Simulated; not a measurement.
# Sn2Sc3S8Na, r2SCAN: a self-consistent calculation at fixed positions

Program: an electronic-structure code (development build), plane waves with its own PAW datasets. The cell is a known structure type with other elements put in, then strained and with its atoms displaced. It was generated, and needn't be a real material.

## Input

Lengths are in Å, energies in eV and positions fractional. Keys for the starting density, mixing and convergence are left out.

```yaml
crystal:
  lattice:
    - [4.0553, 6.718044, -0.094155]
    - [-3.699938, 6.512875, -0.235945]
    - [0.113566, -0.152647, 6.140827]
  atoms:
    - { symbol: Sn, position: [0.650689, 0.697828, 0.410303] }
    - { symbol: Sn, position: [0.338351, 0.356274, 0.631866] }
    - { symbol: Sc, position: [0.487867, 0.513002, 0.001814] }
    - { symbol: Sc, position: [0.020899, 0.485921, 0.0046] }
    - { symbol: Sc, position: [0.517805, 0.00763, 0.993081] }
    - { symbol: S, position: [0.642349, 0.640894, 0.795753] }
    - { symbol: S, position: [0.315267, 0.345083, 0.174205] }
    - { symbol: S, position: [0.355559, 0.82829, 0.227168] }
    - { symbol: S, position: [0.804068, 0.33961, 0.205593] }
    - { symbol: S, position: [0.79425, 0.841461, 0.233984] }
    - { symbol: S, position: [0.161816, 0.22587, 0.771853] }
    - { symbol: S, position: [0.194959, 0.634542, 0.79088] }
    - { symbol: S, position: [0.640361, 0.179331, 0.760841] }
    - { symbol: Na, position: [0.993704, 0.98636, 0.474566] }
kpoints:
  mp_grid: { grid: [3, 3, 3], shift: [0.0, 0.0, 0.0] }
magnetization:
  spin_polarized: false
scf:
  occupations: { method: fermi_dirac }
  lower_state_search: "off"
hamiltonian:
  pseudopotentials: { kind: paw }
  xc: r2scan
basis:
  ecutwfc: 500
```

## Result

- Free energy: -27248.1393 eV per cell, -1946.2957 eV per atom (its zero depends on the PAW datasets)
- Energy extrapolated to zero smearing: -27248.0777 eV per cell
- Valence electrons: 118
- k-points at the start of the run: 14
- Spin: not polarised

Electrons near each atom are the smooth valence density's integral over a sphere (radii in Å: Sn 1.40, Sc 1.40, S 1.32, Na 1.40). The spheres may overlap, only waves up to 11 Å⁻¹ are summed, and the values aren't ionic charges.

| Atom | Electrons |
|---|---|
| Sn 1 | 12.54 |
| Sn 2 | 13.06 |
| Sc 3 | 9.99 |
| Sc 4 | 9.96 |
| Sc 5 | 9.66 |
| S 6 | 5.53 |
| S 7 | 5.59 |
| S 8 | 5.51 |
| S 9 | 5.35 |
| S 10 | 5.59 |
| S 11 | 5.68 |
| S 12 | 5.88 |
| S 13 | 5.58 |
| Na 14 | 8.22 |

Long-wave Fourier components of the smooth valence density, as its integral over the cell times exp(-iG·r), in electrons:

| h k l | d, Å | Re | Im |
|---|---|---|---|
| 1 0 0 | 6.844 | -19.1 | -1.31 |
| 1 1 0 | 6.602 | -13.5 | 4.63 |
| 0 1 0 | 6.525 | -16.7 | 0.32 |
| 0 0 1 | 6.132 | 10.3 | 1.47 |
| 1 1 -1 | 4.612 | 5.01 | 1.92 |
| 0 1 -1 | 4.604 | -25.1 | 1.72 |
| 1 0 1 | 4.585 | 5.77 | -5.96 |
| 1 0 -1 | 4.550 | -21.1 | -0.82 |
| 1 1 1 | 4.382 | -21.3 | 0.81 |
| 0 1 1 | 4.344 | 2.95 | -10.9 |
| 2 1 0 | 3.920 | 18.9 | 0.44 |
| 1 -1 0 | 3.871 | 18.8 | 10.5 |
| 1 2 0 | 3.740 | 18.6 | 0.31 |
| 2 0 0 | 3.422 | 6.74 | -4.36 |

This state isn't known to be the ground state.
